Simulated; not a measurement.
# Ti6As6, r2SCAN: a self-consistent calculation at fixed positions

Program: an electronic-structure code (development build), plane waves with its own PAW datasets. The cell is a known structure type with other elements put in, then strained and with its atoms displaced. It was generated, and needn't be a real material.

## Input

Lengths are in Å, energies in eV and positions fractional. Keys for the starting density, mixing and convergence are left out.

```yaml
crystal:
  lattice:
    - [7.073996, -0.012624, -0.009341]
    - [-3.547931, 6.115437, 0.000484]
    - [-0.007039, -0.003643, 5.422128]
  atoms:
    - { symbol: Ti, position: [0.648105, 0.010915, 0.496234] }
    - { symbol: Ti, position: [0.360991, 0.367862, 0.483609] }
    - { symbol: Ti, position: [0.990425, 0.657883, 0.49615] }
    - { symbol: As, position: [0.997681, 0.996823, 0.299464] }
    - { symbol: As, position: [0.983157, 0.018092, 0.682151] }
    - { symbol: As, position: [0.338669, 0.667776, 0.208204] }
    - { symbol: As, position: [0.352838, 0.69718, 0.783289] }
    - { symbol: As, position: [0.637202, 0.303663, 0.222957] }
    - { symbol: As, position: [0.677747, 0.338938, 0.785519] }
    - { symbol: Ti, position: [0.306204, 0.991118, 0.991155] }
    - { symbol: Ti, position: [0.708718, 0.699405, 0.992792] }
    - { symbol: Ti, position: [0.006204, 0.325462, 0.989717] }
kpoints:
  mp_grid: { grid: [3, 3, 4], shift: [0.5, 0.0, 0.5] }
magnetization:
  spin_polarized: false
scf:
  occupations: { method: fermi_dirac }
  lower_state_search: "off"
hamiltonian:
  pseudopotentials: { kind: paw }
  xc: r2scan
basis:
  ecutwfc: 500
```

## Result

- Free energy: -44218.5411 eV per cell, -3684.8784 eV per atom (its zero depends on the PAW datasets)
- Energy extrapolated to zero smearing: -44218.3056 eV per cell
- Valence electrons: 162
- k-points at the start of the run: 18
- Spin: not polarised

Electrons near each atom are the smooth valence density's integral over a sphere (radii in Å: Ti 1.40, As 1.40). The spheres may overlap, only waves up to 11 Å⁻¹ are summed, and the values aren't ionic charges.

| Atom | Electrons |
|---|---|
| Ti 1 | 10.80 |
| Ti 2 | 10.65 |
| Ti 3 | 10.63 |
| As 4 | 14.67 |
| As 5 | 14.68 |
| As 6 | 14.41 |
| As 7 | 14.43 |
| As 8 | 14.40 |
| As 9 | 14.38 |
| Ti 10 | 10.77 |
| Ti 11 | 10.71 |
| Ti 12 | 10.70 |

Long-wave Fourier components of the smooth valence density, as its integral over the cell times exp(-iG·r), in electrons:

| h k l | d, Å | Re | Im |
|---|---|---|---|
| 1 -1 0 | 6.131 | -0.90 | 1.37 |
| 1 0 0 | 6.112 | -1.43 | 2.66 |
| 0 1 0 | 6.109 | 4.27 | 0.59 |
| 0 0 1 | 5.422 | 1.82 | -0.37 |
| 1 -1 -1 | 4.065 | -8.38 | 2.46 |
| 1 0 -1 | 4.062 | -5.00 | -4.16 |
| 1 -1 1 | 4.059 | -13.0 | -3.09 |
| 0 1 -1 | 4.058 | -7.67 | 2.44 |
| 0 1 1 | 4.053 | -10.1 | 1.80 |
| 1 0 1 | 4.050 | -11.8 | -0.40 |
| 2 -1 0 | 3.537 | 44.7 | 2.70 |
| 1 -2 0 | 3.535 | 38.4 | 1.40 |
| 1 1 0 | 3.524 | 41.5 | 1.46 |
| 2 -2 0 | 3.066 | 0.47 | 2.80 |

This state isn't known to be the ground state.
